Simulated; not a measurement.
# Mn2F8La2, a composed functional: a self-consistent calculation at fixed positions

Program: an electronic-structure code (development build), plane waves with its own PAW datasets. The cell is a known structure type with other elements put in, at an estimated volume. It was generated, and needn't be a real material.

## Input

Lengths are in Å, energies in eV and positions fractional. Keys for the starting density, mixing and convergence are left out.

```yaml
crystal:
  lattice:
    - [0.0, 5.66072626, 0.0]
    - [5.66072626, 0.0, 0.0]
    - [2.83036313, 2.83036313, -6.1145721]
  atoms:
    - { symbol: Mn, position: [0.0, 0.0, 0.0] }
    - { symbol: Mn, position: [0.75, 0.25, 0.5] }
    - { symbol: F, position: [0.2449, 0.3291, 0.83] }
    - { symbol: F, position: [0.0791, 0.1751, 0.33] }
    - { symbol: F, position: [0.9251, 0.8409, 0.83] }
    - { symbol: F, position: [0.5909, 0.4949, 0.33] }
    - { symbol: F, position: [0.5051, 0.9209, 0.67] }
    - { symbol: F, position: [0.6709, 0.0749, 0.17] }
    - { symbol: F, position: [0.8249, 0.4091, 0.67] }
    - { symbol: F, position: [0.1591, 0.7551, 0.17] }
    - { symbol: La, position: [0.5, 0.5, 0.0] }
    - { symbol: La, position: [0.25, 0.75, 0.5] }
kpoints:
  mp_grid: { grid: [4, 4, 3], shift: [0.0, 0.0, 0.0] }
magnetization:
  spin_polarized: false
scf:
  occupations: { method: fermi_dirac, width: 0.0152 }
  lower_state_search: "off"
hamiltonian:
  pseudopotentials: { kind: paw }
  xc: { exchange: { slater: 0.23, rpbe: 0.77 }, correlation: pbe }
basis:
  ecutwfc: 420
```

## Result

- Free energy: -26611.2045 eV per cell, -2217.6004 eV per atom (its zero depends on the PAW datasets)
- Energy extrapolated to zero smearing: -26611.1925 eV per cell
- Valence electrons: 108
- k-points at the start of the run: 26
- Spin: not polarised

Electrons near each atom are the smooth valence density's integral over a sphere (radii in Å: Mn 1.40, F 0.96, La 1.40). The spheres may overlap, only waves up to 11 Å⁻¹ are summed, and the values aren't ionic charges.

| Atom | Electrons |
|---|---|
| Mn 1 | 14.79 |
| Mn 2 | 14.79 |
| F 3 | 6.70 |
| F 4 | 6.70 |
| F 5 | 6.70 |
| F 6 | 6.70 |
| F 7 | 6.70 |
| F 8 | 6.70 |
| F 9 | 6.70 |
| F 10 | 6.70 |
| La 11 | 8.11 |
| La 12 | 8.11 |

Long-wave Fourier components of the smooth valence density, as its integral over the cell times exp(-iG·r), in electrons:

| h k l | d, Å | Re | Im |
|---|---|---|---|
| 0 1 0 | 5.137 | 8.76 | -8.76 |
| 0 1 1 | 5.137 | 8.76 | 8.76 |
| 1 0 0 | 5.137 | 8.76 | 8.76 |
| 1 0 1 | 5.137 | 8.76 | -8.76 |
| 1 1 0 | 3.349 | 32.2 | 0.00 |
| 1 1 2 | 3.349 | 32.2 | 0.00 |
| 1 -1 1 | 3.349 | 32.2 | 0.00 |
| 1 -1 -1 | 3.349 | 32.2 | 0.00 |
| 0 1 2 | 3.308 | 11.8 | -11.8 |
| 0 1 -1 | 3.308 | 11.8 | 11.8 |
| 1 0 2 | 3.308 | 11.8 | 11.8 |
| 1 0 -1 | 3.308 | 11.8 | -11.8 |
| 0 0 2 | 3.057 | 5.52 | 0.00 |
| 0 2 1 | 2.830 | -2.60 | 0.00 |

This state isn't known to be the ground state.
